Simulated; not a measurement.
# MoNi4, r2SCAN: a self-consistent calculation at fixed positions

Program: an electronic-structure code (development build), plane waves with its own PAW datasets. The cell is strained, with displaced atoms. It was generated, and needn't be a real material.

## Input

Lengths are in Å, energies in eV and positions fractional. Keys for the starting density, mixing and convergence are left out.

```yaml
crystal:
  lattice:
    - [0.00054, -0.000294, 3.547126]
    - [2.84727, -2.847543, 1.774232]
    - [2.845345, 2.846159, -1.773365]
  atoms:
    - { symbol: Mo, position: [0.994722, 0.02487, 0.995562] }
    - { symbol: Ni, position: [0.375841, 0.808906, 0.598239] }
    - { symbol: Ni, position: [0.209076, 0.384436, 0.805679] }
    - { symbol: Ni, position: [0.608673, 0.199552, 0.413997] }
    - { symbol: Ni, position: [0.78904, 0.609854, 0.182718] }
kpoints:
  mp_grid: { grid: [6, 5, 5], shift: [0.0, 0.0, 0.5] }
magnetization:
  spin_polarized: false
scf:
  occupations: { method: fermi_dirac }
  lower_state_search: "off"
hamiltonian:
  pseudopotentials: { kind: paw }
  xc: r2scan
basis:
  ecutwfc: 500
```

## Result

- Free energy: -28348.8240 eV per cell, -5669.7648 eV per atom (its zero depends on the PAW datasets)
- Energy extrapolated to zero smearing: -28348.7429 eV per cell
- Valence electrons: 86
- k-points at the start of the run: 76
- Spin: not polarised

Electrons near each atom are the smooth valence density's integral over a sphere (radii in Å: Mo 1.40, Ni 1.38). The spheres may overlap, only waves up to 11 Å⁻¹ are summed, and the values aren't ionic charges.

| Atom | Electrons |
|---|---|
| Mo 1 | 12.96 |
| Ni 2 | 18.05 |
| Ni 3 | 18.13 |
| Ni 4 | 18.11 |
| Ni 5 | 18.04 |

Long-wave Fourier components of the smooth valence density, as the integral over the cell of the density times exp(-iG·r), in electrons:

| h k l | d, Å | Re | Im |
|---|---|---|---|
| 0 1 0 | 4.027 | -3.18 | -2.23 |
| 0 0 1 | 4.025 | -4.21 | 1.68 |
| 1 1 0 | 3.011 | -4.41 | -1.26 |
| 1 1 -1 | 3.011 | -8.77 | -2.61 |
| 1 0 0 | 3.010 | -5.84 | -0.69 |
| 1 0 -1 | 3.010 | -7.26 | 1.33 |
| 0 1 -1 | 2.847 | -10.3 | -0.84 |
| 0 1 1 | 2.846 | -5.60 | 0.91 |
| 1 2 -1 | 2.069 | -3.10 | -1.93 |
| 1 2 0 | 2.069 | 47.2 | -0.45 |
| 1 -1 0 | 2.068 | -4.89 | -0.69 |
| 1 1 1 | 2.068 | -9.40 | -1.60 |
| 1 -1 -1 | 2.068 | 47.2 | 2.12 |
| 1 1 -2 | 2.068 | 47.0 | 0.28 |

This state isn't known to be the ground state. Spin polarisation was switched off, and a magnetic state may lie much lower.
